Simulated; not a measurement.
# Cr2Sm2O5, PBE: a self-consistent calculation at fixed positions

Program: an electronic-structure code (development build), plane waves with its own PAW datasets. The cell is a crystal's, with a point defect. It was generated, and needn't be a real material.

## Input

Lengths are in Å, energies in eV and positions fractional. Keys for the starting density, mixing and convergence are left out.

```yaml
crystal:
  lattice:
    - [3.936332, -0.01195, -3.923305]
    - [-0.006092, 3.929865, 0.005858]
    - [3.935096, -0.000234, 3.922069]
  atoms:
    - { symbol: Cr, position: [0.987839, 0.48661, 0.488082] }
    - { symbol: Cr, position: [0.46535, 0.449368, 0.975147] }
    - { symbol: Sm, position: [0.023259, 0.001168, 0.969057] }
    - { symbol: Sm, position: [0.531753, 0.027426, 0.524889] }
    - { symbol: O, position: [0.240778, 0.514317, 0.291727] }
    - { symbol: O, position: [0.770181, 0.486607, 0.729301] }
    - { symbol: O, position: [0.293366, 0.507555, 0.735032] }
    - { symbol: O, position: [0.793686, 0.54583, 0.250228] }
    - { symbol: O, position: [0.5151, 0.001987, 0.967651] }
kpoints:
  mp_grid: { grid: [3, 5, 3], shift: [0.5, 0.0, 0.5] }
magnetization:
  spin_polarized: false
scf:
  occupations: { method: fermi_dirac }
  lower_state_search: "off"
hamiltonian:
  pseudopotentials: { kind: paw }
  xc: pbe
basis:
  ecutwfc: 420
```

## Result

- Free energy: -26078.2264 eV per cell, -2897.5807 eV per atom (its zero depends on the PAW datasets)
- Energy extrapolated to zero smearing: -26077.4150 eV per cell
- Valence electrons: 90
- k-points at the start of the run: 23
- Spin: not polarised

Electrons near each atom are the smooth valence density's integral over a sphere (radii in Å: Cr 1.40, Sm 1.40, O 0.95). The spheres may overlap, only waves up to 11 Å⁻¹ are summed, and the values aren't ionic charges.

| Atom | Electrons |
|---|---|
| Cr 1 | 14.90 |
| Cr 2 | 14.72 |
| Sm 3 | 13.63 |
| Sm 4 | 13.66 |
| O 5 | 5.66 |
| O 6 | 5.70 |
| O 7 | 5.78 |
| O 8 | 5.68 |
| O 9 | 5.71 |

Long-wave Fourier components of the smooth valence density, as its integral over the cell times exp(-iG·r), in electrons:

| h k l | d, Å | Re | Im |
|---|---|---|---|
| 1 0 0 | 5.558 | -4.05 | -0.51 |
| 0 0 1 | 5.556 | 2.47 | 6.73 |
| 1 0 1 | 3.936 | -5.19 | -10.7 |
| 0 1 0 | 3.930 | -14.5 | -4.60 |
| 1 0 -1 | 3.923 | -5.48 | 0.24 |
| 1 -1 0 | 3.215 | -5.23 | -1.61 |
| 0 1 -1 | 3.208 | 4.72 | -4.03 |
| 0 1 1 | 3.208 | 9.96 | 2.39 |
| 1 1 0 | 3.202 | -6.36 | 6.32 |
| 1 -1 1 | 2.785 | 29.5 | -0.77 |
| 1 -1 -1 | 2.780 | 29.2 | -4.95 |
| 2 0 0 | 2.779 | 20.6 | 3.87 |
| 0 0 2 | 2.778 | 20.2 | 6.58 |
| 1 1 1 | 2.777 | 26.5 | 5.99 |

This state isn't known to be the ground state.
